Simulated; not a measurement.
# Al8Li4Pd4Pt4O4, r2SCAN: a self-consistent calculation at fixed positions

Program: an electronic-structure code (development build), plane waves with its own PAW datasets. The cell is a stack of two films. It was generated, and needn't be a real material.

## Input

Lengths are in Å, energies in eV and positions fractional. Keys for the starting density, mixing and convergence are left out.

```yaml
crystal:
  lattice:
    - [3.994438, 0.104335, -0.045526]
    - [1.906862, -3.250787, -0.074049]
    - [-0.311579, 0.405307, 26.679439]
  atoms:
    - { symbol: Al, position: [0.461967, 0.602938, 0.093752] }
    - { symbol: Al, position: [0.759706, 0.911661, 0.242766] }
    - { symbol: Al, position: [0.148496, 0.219111, 0.394273] }
    - { symbol: Al, position: [0.489147, 0.563812, 0.542002] }
    - { symbol: Al, position: [0.783636, 0.977971, 0.02259] }
    - { symbol: Al, position: [0.114013, 0.226575, 0.167517] }
    - { symbol: Al, position: [0.46158, 0.591478, 0.323556] }
    - { symbol: Al, position: [0.770142, 0.914887, 0.468857] }
    - { symbol: Li, position: [0.087822, 0.214909, 0.058034] }
    - { symbol: Li, position: [0.472587, 0.539469, 0.202749] }
    - { symbol: Li, position: [0.796885, 0.887191, 0.357369] }
    - { symbol: Li, position: [0.09708, 0.297499, 0.504482] }
    - { symbol: Pd, position: [0.841117, 0.889897, 0.140391] }
    - { symbol: Pd, position: [0.104308, 0.259745, 0.280495] }
    - { symbol: Pd, position: [0.479432, 0.574499, 0.439105] }
    - { symbol: Pd, position: [0.807847, 0.916949, 0.583617] }
    - { symbol: Pt, position: [0.687668, 0.481425, 0.633291] }
    - { symbol: Pt, position: [0.015019, 0.759562, 0.725063] }
    - { symbol: Pt, position: [0.350564, 0.163412, 0.819268] }
    - { symbol: Pt, position: [0.672459, 0.465536, 0.905533] }
    - { symbol: O, position: [0.360729, 0.13126, 0.675281] }
    - { symbol: O, position: [0.710826, 0.450571, 0.776459] }
    - { symbol: O, position: [0.006139, 0.877729, 0.864759] }
    - { symbol: O, position: [0.364484, 0.138408, 0.957928] }
kpoints:
  mp_grid: { grid: [5, 6, 1], shift: [0.0, 0.5, 0.0] }
magnetization:
  spin_polarized: false
scf:
  occupations: { method: fermi_dirac }
  lower_state_search: "off"
hamiltonian:
  pseudopotentials: { kind: paw }
  xc: r2scan
basis:
  ecutwfc: 500
```

## Result

- Free energy: -85491.7724 eV per cell, -3562.1572 eV per atom (its zero depends on the PAW datasets)
- Energy extrapolated to zero smearing: -85491.5458 eV per cell
- Valence electrons: 204
- k-points at the start of the run: 15
- Spin: not polarised

Electrons near each atom are the smooth valence density's integral over a sphere (radii in Å: Al 1.40, Li 1.40, Pd 1.40, Pt 1.40, O 0.95). The spheres may overlap, only waves up to 11 Å⁻¹ are summed, and the values aren't ionic charges.

| Atom | Electrons |
|---|---|
| Al 1 | 2.30 |
| Al 2 | 2.38 |
| Al 3 | 2.30 |
| Al 4 | 2.41 |
| Al 5 | 1.83 |
| Al 6 | 2.79 |
| Al 7 | 2.29 |
| Al 8 | 2.65 |
| Li 9 | 3.39 |
| Li 10 | 3.39 |
| Li 11 | 3.36 |
| Li 12 | 3.37 |
| Pd 13 | 17.85 |
| Pd 14 | 17.68 |
| Pd 15 | 17.82 |
| Pd 16 | 17.74 |
| Pt 17 | 17.04 |
| Pt 18 | 16.36 |
| Pt 19 | 16.37 |
| Pt 20 | 16.39 |
| O 21 | 5.36 |
| O 22 | 5.32 |
| O 23 | 5.37 |
| O 24 | 5.37 |

Long-wave Fourier components of the smooth valence density, as its integral over the cell times exp(-iG·r), in electrons:

| h k l | d, Å | Re | Im |
|---|---|---|---|
| 0 0 1 | 26.664 | -12.1 | 27.4 |
| 0 0 2 | 13.332 | -20.7 | -3.22 |
| 0 0 3 | 8.888 | -11.5 | 12.0 |
| 0 0 4 | 6.666 | -25.0 | 7.18 |
| 0 0 5 | 5.333 | -5.22 | -8.89 |
| 0 0 6 | 4.444 | -19.7 | 35.4 |
| 0 0 7 | 3.809 | 32.6 | -13.5 |
| 1 0 0 | 3.498 | 1.96 | 21.8 |
| 1 0 -1 | 3.470 | 14.3 | 4.49 |
| 1 0 1 | 3.466 | -5.09 | -15.2 |
| 1 0 -2 | 3.387 | -50.4 | 32.8 |
| 1 0 2 | 3.380 | 5.43 | -6.02 |
| 1 1 0 | 3.335 | -0.19 | 2.11 |
| 0 0 8 | 3.333 | -6.83 | -9.87 |

This state isn't known to be the ground state.
